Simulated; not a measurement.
# NAs, r2SCAN with spin-orbit coupling: a self-consistent calculation at fixed positions

Program: an electronic-structure code (development build), plane waves with its own PAW datasets. The cell is a known structure type with other elements put in, at an estimated volume. It was generated, and needn't be a real material.

## Input

Lengths are in Å, energies in eV and positions fractional. Keys for the starting density, mixing and convergence are left out.

```yaml
crystal:
  lattice:
    - [0.0, 2.463115, 2.463115]
    - [2.463115, 0.0, 2.463115]
    - [2.463115, 2.463115, 0.0]
  atoms:
    - { symbol: "N", position: [0.0, 0.0, 0.0] }
    - { symbol: As, position: [0.5, 0.5, 0.5] }
kpoints:
  mp_grid: { grid: [6, 6, 6], shift: [0.0, 0.0, 0.0] }
magnetization:
  noncollinear: true
  spin_orbit: true
scf:
  occupations: { method: cold, width: 0.0559 }
hamiltonian:
  pseudopotentials: { kind: paw_fr }
  xc: r2scan
basis:
  ecutwfc: 500
```

## Result

- Free energy: -5243.6160 eV per cell, -2621.8080 eV per atom (its zero depends on the PAW datasets)
- Energy extrapolated to zero smearing: -5243.6160 eV per cell
- Valence electrons: 20
- k-points at the start of the run: 16
- Spin: spinor wavefunctions, with every site's spin moment under 0.01 μB

Electrons near each atom are the smooth valence density's integral over a sphere (radii in Å: N 1.02, As 1.40). The spheres may overlap, only waves up to 11 Å⁻¹ are summed, and the values aren't ionic charges.

| Atom | Electrons |
|---|---|
| N 1 | 4.48 |
| As 2 | 13.48 |

Long-wave Fourier components of the smooth valence density, as its integral over the cell times exp(-iG·r), in electrons:

| h k l | d, Å | Re | Im |
|---|---|---|---|
| 0 0 1 | 2.844 | -6.35 | 0.00 |
| 0 1 0 | 2.844 | -6.35 | 0.00 |
| 1 0 0 | 2.844 | -6.35 | 0.00 |
| 1 1 1 | 2.844 | -6.35 | 0.00 |
| 0 1 1 | 2.463 | 11.3 | 0.00 |
| 1 0 1 | 2.463 | 11.3 | 0.00 |
| 1 1 0 | 2.463 | 11.3 | 0.00 |
| 1 2 1 | 1.742 | 7.62 | 0.00 |
| 2 1 1 | 1.742 | 7.62 | 0.00 |
| 0 1 -1 | 1.742 | 7.62 | 0.00 |
| 1 0 -1 | 1.742 | 7.62 | 0.00 |
| 1 1 2 | 1.742 | 7.62 | 0.00 |
| 1 -1 0 | 1.742 | 7.62 | 0.00 |
| 1 1 -1 | 1.485 | -4.15 | 0.00 |

This state isn't known to be the ground state.
